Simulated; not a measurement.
# B4Ta2, PBE: a self-consistent calculation at fixed positions

Program: an electronic-structure code (development build), plane waves with its own PAW datasets. The cell is disordered. It was generated, and needn't be a real material.

## Input

Lengths are in Å, energies in eV and positions fractional. Keys for the starting density, mixing and convergence are left out.

```yaml
crystal:
  lattice:
    - [3.424617, 0.313042, -0.393158]
    - [-0.236168, 4.465238, -0.201674]
    - [0.428995, 0.148647, 3.923938]
  atoms:
    - { symbol: B, position: [0.443156, 0.772336, 0.350075] }
    - { symbol: B, position: [0.443616, 0.772644, 0.837684] }
    - { symbol: B, position: [0.237883, 0.06354, 0.597954] }
    - { symbol: B, position: [0.528662, 0.458162, 0.089052] }
    - { symbol: Ta, position: [0.930711, 0.007331, 0.096675] }
    - { symbol: Ta, position: [0.956839, 0.528458, 0.590586] }
kpoints:
  mp_grid: { grid: [5, 4, 5], shift: [0.0, 0.5, 0.0] }
magnetization:
  spin_polarized: false
scf:
  occupations: { method: fermi_dirac, width: 0.0344 }
  lower_state_search: "off"
hamiltonian:
  pseudopotentials: { kind: paw }
  xc: pbe
basis:
  ecutwfc: 420
```

## Result

- Free energy: -20487.6874 eV per cell, -3414.6146 eV per atom (its zero depends on the PAW datasets)
- Energy extrapolated to zero smearing: -20487.6809 eV per cell
- Valence electrons: 38
- k-points at the start of the run: 50
- Spin: not polarised

Electrons near each atom are the smooth valence density's integral over a sphere (radii in Å: B 1.15, Ta 1.40). The spheres may overlap, only waves up to 11 Å⁻¹ are summed, and the values aren't ionic charges.

| Atom | Electrons |
|---|---|
| B 1 | 3.63 |
| B 2 | 3.63 |
| B 3 | 3.26 |
| B 4 | 3.01 |
| Ta 5 | 11.68 |
| Ta 6 | 11.61 |

Long-wave Fourier components of the smooth valence density, as the integral over the cell of the density times exp(-iG·r), in electrons:

| h k l | d, Å | Re | Im |
|---|---|---|---|
| 0 1 0 | 4.471 | 0.69 | 4.11 |
| 0 0 1 | 3.950 | -0.27 | -0.09 |
| 1 0 0 | 3.458 | 9.65 | 2.73 |
| 0 1 -1 | 2.979 | 9.33 | 4.54 |
| 0 1 1 | 2.942 | 7.73 | -6.82 |
| 1 1 0 | 2.794 | 1.00 | -1.95 |
| 1 -1 0 | 2.680 | 0.42 | 0.71 |
| 1 0 -1 | 2.604 | -2.60 | 1.19 |
| 1 0 1 | 2.600 | 0.00 | 2.38 |
| 1 1 -1 | 2.291 | 6.32 | 7.80 |
| 1 1 1 | 2.271 | 9.57 | -2.82 |
| 0 2 0 | 2.236 | 7.79 | -1.62 |
| 1 -1 1 | 2.225 | 8.68 | -0.98 |
| 1 -1 -1 | 2.211 | 4.18 | 7.48 |

This state isn't known to be the ground state.
